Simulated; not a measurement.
# S2Ir3Cs, r2SCAN: a self-consistent calculation at fixed positions

Program: an electronic-structure code (development build), plane waves with its own PAW datasets. The cell is a known structure type with other elements put in, at an estimated volume. It was generated, and needn't be a real material.

## Input

Lengths are in Å, energies in eV and positions fractional. Keys for the starting density, mixing and convergence are left out.

```yaml
crystal:
  lattice:
    - [5.94208849, 0.0, 0.0]
    - [-2.97104424, 5.14599991, 0.0]
    - [0.0, 0.0, 4.87496934]
  atoms:
    - { symbol: S, position: [0.6667, 0.3333, 0.293] }
    - { symbol: S, position: [0.3333, 0.6667, 0.707] }
    - { symbol: Ir, position: [0.5, 0.0, 0.0] }
    - { symbol: Ir, position: [0.0, 0.5, 0.0] }
    - { symbol: Ir, position: [0.5, 0.5, 0.0] }
    - { symbol: Cs, position: [0.0, 0.0, 0.5] }
kpoints:
  mp_grid: { grid: [4, 4, 4], shift: [0.0, 0.0, 0.5] }
magnetization:
  spin_polarized: false
scf:
  occupations: { method: cold, width: 0.0397 }
  lower_state_search: "off"
hamiltonian:
  pseudopotentials: { kind: paw }
  xc: r2scan
basis:
  ecutwfc: 500
```

## Result

- Free energy: -43342.2745 eV per cell, -7223.7124 eV per atom (its zero depends on the PAW datasets)
- Energy extrapolated to zero smearing: -43342.2744 eV per cell
- Valence electrons: 72
- k-points at the start of the run: 20
- Spin: not polarised

Electrons near each atom are the smooth valence density's integral over a sphere (radii in Å: S 1.32, Ir 1.40, Cs 1.40). The spheres may overlap, only waves up to 11 Å⁻¹ are summed, and the values aren't ionic charges.

| Atom | Electrons |
|---|---|
| S 1 | 5.81 |
| S 2 | 5.81 |
| Ir 3 | 15.99 |
| Ir 4 | 15.99 |
| Ir 5 | 15.99 |
| Cs 6 | 6.70 |

Long-wave Fourier components of the smooth valence density, as its integral over the cell times exp(-iG·r), in electrons:

| h k l | d, Å | Re | Im |
|---|---|---|---|
| 0 1 0 | 5.146 | -12.5 | 0.00 |
| 1 0 0 | 5.146 | -12.5 | 0.00 |
| 1 -1 0 | 5.146 | -12.5 | 0.00 |
| 0 0 1 | 4.875 | 33.1 | 0.00 |
| 1 0 1 | 3.539 | -9.12 | 0.00 |
| 1 0 -1 | 3.539 | -19.8 | 0.00 |
| 0 1 1 | 3.539 | -19.8 | 0.00 |
| 0 1 -1 | 3.539 | -9.12 | 0.00 |
| 1 -1 1 | 3.539 | -19.8 | 0.00 |
| 1 -1 -1 | 3.539 | -9.12 | 0.00 |
| 1 1 0 | 2.971 | -2.07 | 0.00 |
| 2 -1 0 | 2.971 | -2.07 | 0.00 |
| 1 -2 0 | 2.971 | -2.07 | 0.00 |
| 0 2 0 | 2.573 | 25.4 | 0.00 |

This state isn't known to be the ground state.
